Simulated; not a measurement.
# S4I4As4, PBE: a self-consistent calculation at fixed positions

Program: an electronic-structure code (development build), plane waves with its own PAW datasets. The cell is a known structure type with other elements put in, then strained and with its atoms displaced. It was generated, and needn't be a real material.

## Input

Lengths are in Å, energies in eV and positions fractional. Keys for the starting density, mixing and convergence are left out.

```yaml
crystal:
  lattice:
    - [8.72705, 0.008055, 0.070488]
    - [0.003818, 4.111299, -0.015659]
    - [-0.57361, -0.037058, 9.490558]
  atoms:
    - { symbol: S, position: [0.124015, 0.046359, 0.208848] }
    - { symbol: S, position: [0.416564, 0.591776, 0.320203] }
    - { symbol: S, position: [0.933651, 0.954106, 0.774655] }
    - { symbol: S, position: [0.574598, 0.472516, 0.662566] }
    - { symbol: I, position: [0.254492, 0.451009, 0.950014] }
    - { symbol: I, position: [0.222337, 0.957447, 0.553796] }
    - { symbol: I, position: [0.726444, 0.555395, 0.077992] }
    - { symbol: I, position: [0.781799, 0.014148, 0.420409] }
    - { symbol: As, position: [0.361152, 0.099144, 0.139554] }
    - { symbol: As, position: [0.13081, 0.616389, 0.358119] }
    - { symbol: As, position: [0.651069, 0.809524, 0.864069] }
    - { symbol: As, position: [0.870426, 0.390311, 0.64549] }
kpoints:
  mp_grid: { grid: [2, 5, 2], shift: [0.5, 0.5, 0.0] }
magnetization:
  spin_polarized: false
scf:
  occupations: { method: fermi_dirac }
  lower_state_search: "off"
hamiltonian:
  pseudopotentials: { kind: paw }
  xc: pbe
basis:
  ecutwfc: 420
```

## Result

- Free energy: -53082.8646 eV per cell, -4423.5720 eV per atom (its zero depends on the PAW datasets)
- Energy extrapolated to zero smearing: -53082.8603 eV per cell
- Valence electrons: 152
- k-points at the start of the run: 10
- Spin: not polarised

Electrons near each atom are the smooth valence density's integral over a sphere (radii in Å: S 1.32, I 1.40, As 1.40). The spheres may overlap, only waves up to 11 Å⁻¹ are summed, and the values aren't ionic charges.

| Atom | Electrons |
|---|---|
| S 1 | 5.44 |
| S 2 | 5.11 |
| S 3 | 5.26 |
| S 4 | 5.08 |
| I 5 | 15.15 |
| I 6 | 15.16 |
| I 7 | 15.17 |
| I 8 | 15.07 |
| As 9 | 14.00 |
| As 10 | 14.03 |
| As 11 | 13.91 |
| As 12 | 13.85 |

Long-wave Fourier components of the smooth valence density, as its integral over the cell times exp(-iG·r), in electrons:

| h k l | d, Å | Re | Im |
|---|---|---|---|
| 0 0 1 | 9.495 | -2.00 | -5.12 |
| 1 0 0 | 8.715 | 4.32 | -1.53 |
| 1 0 -1 | 6.595 | -5.83 | -2.55 |
| 1 0 1 | 6.260 | -41.0 | 2.32 |
| 0 0 2 | 4.747 | 14.1 | -1.39 |
| 2 0 0 | 4.358 | -49.6 | -2.74 |
| 1 0 -2 | 4.264 | -0.87 | -8.02 |
| 0 1 0 | 4.111 | -2.54 | 8.50 |
| 1 0 2 | 4.080 | -2.44 | -2.00 |
| 2 0 -1 | 4.041 | -5.49 | -7.75 |
| 2 0 1 | 3.884 | -5.46 | 1.98 |
| 0 1 -1 | 3.783 | -18.8 | 4.33 |
| 0 1 1 | 3.762 | -18.0 | -4.81 |
| 1 1 0 | 3.720 | -8.66 | -6.92 |

This state isn't known to be the ground state.
